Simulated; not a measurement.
# Be3Br, a composed functional: a self-consistent calculation at fixed positions

Program: an electronic-structure code (development build), plane waves with its own PAW datasets. The cell is a known structure type with other elements put in, then strained and with its atoms displaced. It was generated, and needn't be a real material.

## Input

Lengths are in Å, energies in eV and positions fractional. Keys for the starting density, mixing and convergence are left out.

```yaml
crystal:
  lattice:
    - [3.76318, -0.022145, 0.02424]
    - [-0.022145, 3.807403, 0.000802]
    - [0.02424, 0.000802, 3.737606]
  atoms:
    - { symbol: Be, position: [0.000884, 0.530251, 0.539301] }
    - { symbol: Be, position: [0.482912, 0.021772, 0.520689] }
    - { symbol: Be, position: [0.498778, 0.41728, 0.001335] }
    - { symbol: Br, position: [0.979646, 0.857235, 0.02458] }
kpoints:
  mp_grid: { grid: [3, 3, 3], shift: [0, 0, 0] }
magnetization:
  spin_polarized: false
scf:
  occupations: { method: fermi_dirac }
hamiltonian:
  pseudopotentials: { kind: paw }
  xc: { exchange: pbe, correlation: pbe, exx: { coeff: 0.075 } }
basis:
  ecutwfc: 420
```

## Result

The hybrid ran on the mesh above. Its free energy and density were then corrected to a 5×5×5 mesh, by adding the change that a PBE run showed between the two meshes.

- Free energy: -3057.4616 eV per cell, -764.3654 eV per atom (its zero depends on the PAW datasets)
- Valence electrons: 13
- k-points at the start of the run: 14
- Spin: not polarised

Electrons near each atom are the smooth valence density's integral over a sphere (radii in Å: Be 1.31, Br 1.40). The spheres may overlap, only waves up to 11 Å⁻¹ are summed, and the values aren't ionic charges.

| Atom | Electrons |
|---|---|
| Be 1 | 1.85 |
| Be 2 | 1.60 |
| Be 3 | 1.64 |
| Br 4 | 6.23 |

Long-wave Fourier components of the smooth valence density, as its integral over the cell times exp(-iG·r), in electrons:

| h k l | d, Å | Re | Im |
|---|---|---|---|
| 0 1 0 | 3.807 | 1.65 | 2.52 |
| 1 0 0 | 3.763 | 2.89 | 0.36 |
| 0 0 1 | 3.737 | 2.85 | -0.23 |
| 1 -1 0 | 2.692 | 1.22 | -1.92 |
| 1 0 1 | 2.669 | 1.88 | 0.02 |
| 0 1 1 | 2.668 | 1.39 | 1.23 |
| 0 1 -1 | 2.666 | 0.86 | 1.76 |
| 1 1 0 | 2.661 | 0.76 | 2.16 |
| 1 0 -1 | 2.635 | 1.76 | 0.61 |
| 1 -1 1 | 2.194 | 0.94 | -1.05 |
| 1 1 1 | 2.177 | 0.89 | 0.93 |
| 1 -1 -1 | 2.175 | 1.11 | -0.68 |
| 1 1 -1 | 2.158 | 0.55 | 1.11 |
| 0 2 0 | 1.904 | -0.32 | 0.49 |

This state isn't known to be the ground state.
